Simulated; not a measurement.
# Ba2TiClO2, r2SCAN with spin-orbit coupling: a self-consistent calculation at fixed positions

Program: an electronic-structure code (development build), plane waves with its own PAW datasets. The cell is a known structure type with other elements put in, at an estimated volume. It was generated, and needn't be a real material.

## Input

Lengths are in Å, energies in eV and positions fractional. Keys for the starting density, mixing and convergence are left out.

```yaml
crystal:
  lattice:
    - [2.140968, 3.708263, 0.0]
    - [-2.140968, 3.708263, 0.0]
    - [0.0, -2.472176, 9.563389]
  atoms:
    - { symbol: Ba, position: [0.255, 0.255, 0.765] }
    - { symbol: Ba, position: [0.745, 0.745, 0.235] }
    - { symbol: Ti, position: [0.5, 0.5, 0.5], spin: 1, spin_axis: [0.0, -0.25028, 0.96817] }
    - { symbol: Cl, position: [0.0, 0.0, 0.0] }
    - { symbol: O, position: [0.437, 0.437, 0.311] }
    - { symbol: O, position: [0.563, 0.563, 0.689] }
kpoints:
  mp_grid: { grid: [5, 5, 2], shift: [0.5, 0.5, 0.0] }
magnetization:
  noncollinear: true
  spin_orbit: true
scf:
  occupations: { method: fermi_dirac, width: 0.0138 }
hamiltonian:
  pseudopotentials: { kind: paw_fr }
  xc: r2scan
basis:
  ecutwfc: 500
```

## Result

- Free energy: -16635.7211 eV per cell, -2772.6202 eV per atom (its zero depends on the PAW datasets)
- Energy extrapolated to zero smearing: -16635.7209 eV per cell
- Valence electrons: 51
- k-points at the start of the run: 18
- Spin: spinor wavefunctions
- Total spin moment of the cell: about (0.0, -0.3, 1.1) μB

Electrons near each atom are the smooth valence density's integral over a sphere (radii in Å: Ba 1.40, Ti 1.40, Cl 1.28, O 0.95). The spheres may overlap, only waves up to 11 Å⁻¹ are summed, and the values aren't ionic charges. The spin moments are the program's own, under a smooth weight round each atom that overlaps its neighbours', so an atom can show some of a neighbour's spin and they needn't add up to the total.

| Atom | Electrons | Spin moment (x, y, z), μB |
|---|---|---|
| Ba 1 | 7.40 | 0.00, 0.00, 0.01 |
| Ba 2 | 7.40 | 0.00, 0.00, 0.01 |
| Ti 3 | 11.57 | 0.00, -0.17, 0.68 |
| Cl 4 | 6.24 | 0.00, 0.00, 0.00 |
| O 5 | 5.77 | 0.00, -0.01, 0.03 |
| O 6 | 5.77 | 0.00, -0.01, 0.03 |

Long-wave Fourier components of the smooth valence density, as its integral over the cell times exp(-iG·r), in electrons:

| h k l | d, Å | Re | Im |
|---|---|---|---|
| 0 0 1 | 9.563 | -7.55 | 0.00 |
| 0 0 2 | 4.782 | -5.09 | 0.00 |
| 0 1 0 | 3.678 | -13.5 | 0.00 |
| 1 0 0 | 3.678 | -13.5 | 0.00 |
| 1 1 -1 | 3.678 | -13.5 | 0.00 |
| 0 1 -1 | 3.590 | 10.5 | 0.00 |
| 1 0 -1 | 3.590 | 10.5 | 0.00 |
| 1 1 0 | 3.590 | 10.5 | 0.00 |
| 0 1 1 | 3.294 | 19.6 | 0.00 |
| 1 0 1 | 3.294 | 19.6 | 0.00 |
| 1 1 -2 | 3.294 | 19.6 | 0.00 |
| 0 0 3 | 3.188 | 2.64 | 0.00 |
| 0 1 -2 | 3.115 | -1.01 | 0.00 |
| 1 0 -2 | 3.115 | -1.01 | 0.00 |

A later search on this cell and these settings reached a state 3.9 meV per atom lower, so the state above isn't the ground state.
